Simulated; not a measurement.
# Cs2Sm2Mn2Se5S, a composed functional: a self-consistent calculation at fixed positions

Program: an electronic-structure code (development build), plane waves with its own PAW datasets. The cell is a crystal's, with a point defect. It was generated, and needn't be a real material.

## Input

Lengths are in Å, energies in eV and positions fractional. Keys for the starting density, mixing and convergence are left out.

```yaml
crystal:
  lattice:
    - [4.244317, 0.094928, 0.02436]
    - [1.947139, -7.874935, -0.089386]
    - [-0.064152, -0.145071, -11.104534]
  atoms:
    - { symbol: Cs, position: [0.777191, 0.510186, 0.736114] }
    - { symbol: Cs, position: [0.257136, 0.47593, 0.23471] }
    - { symbol: Sm, position: [0.997577, 0.993299, 0.015462] }
    - { symbol: Sm, position: [0.992834, 0.004617, 0.502948] }
    - { symbol: Mn, position: [0.473426, 0.085529, 0.748946] }
    - { symbol: Mn, position: [0.53731, 0.930871, 0.25639] }
    - { symbol: Se, position: [0.380828, 0.24377, 0.935207] }
    - { symbol: Se, position: [0.578469, 0.770167, 0.42909] }
    - { symbol: Se, position: [0.631547, 0.758908, 0.050176] }
    - { symbol: S, position: [0.369636, 0.252253, 0.570707] }
    - { symbol: Se, position: [0.05969, 0.898628, 0.753968] }
    - { symbol: Se, position: [0.914767, 0.136132, 0.248491] }
kpoints:
  mp_grid: { grid: [4, 3, 2], shift: [0.5, 0.0, 0.5] }
magnetization:
  spin_polarized: false
scf:
  occupations: { method: fermi_dirac }
  lower_state_search: "off"
hamiltonian:
  pseudopotentials: { kind: paw }
  xc: { exchange: rpw86, correlation: pbe }
basis:
  ecutwfc: 420
```

## Result

- Free energy: -64342.5484 eV per cell, -5361.8790 eV per atom (its zero depends on the PAW datasets)
- Energy extrapolated to zero smearing: -64341.8644 eV per cell
- Valence electrons: 166
- k-points at the start of the run: 12
- Spin: not polarised

Electrons near each atom are the smooth valence density's integral over a sphere (radii in Å: Cs 1.40, Sm 1.40, Mn 1.40, Se 1.40, S 1.32). The spheres may overlap, only waves up to 11 Å⁻¹ are summed, and the values aren't ionic charges.

| Atom | Electrons |
|---|---|
| Cs 1 | 6.67 |
| Cs 2 | 6.67 |
| Sm 3 | 13.69 |
| Sm 4 | 13.63 |
| Mn 5 | 14.32 |
| Mn 6 | 14.31 |
| Se 7 | 15.02 |
| Se 8 | 15.12 |
| Se 9 | 15.04 |
| S 10 | 5.28 |
| Se 11 | 15.04 |
| Se 12 | 15.05 |

Long-wave Fourier components of the smooth valence density, as its integral over the cell times exp(-iG·r), in electrons:

| h k l | d, Å | Re | Im |
|---|---|---|---|
| 0 0 1 | 11.101 | 9.74 | -4.08 |
| 0 1 0 | 7.915 | 63.8 | 5.36 |
| 0 1 1 | 6.524 | 9.85 | -7.73 |
| 0 1 -1 | 6.368 | -11.0 | -6.71 |
| 0 0 2 | 5.551 | -8.32 | 5.30 |
| 0 1 2 | 4.600 | -3.08 | 12.9 |
| 0 1 -2 | 4.491 | -9.01 | 9.45 |
| 1 0 0 | 4.143 | -10.3 | 7.19 |
| 1 1 0 | 4.052 | -7.55 | -4.65 |
| 0 2 0 | 3.957 | 4.36 | 3.00 |
| 1 0 -1 | 3.903 | -20.3 | -6.73 |
| 1 0 1 | 3.860 | 13.4 | 0.29 |
| 1 1 -1 | 3.811 | 9.01 | 7.89 |
| 1 1 1 | 3.802 | -23.8 | 9.56 |

This state isn't known to be the ground state.
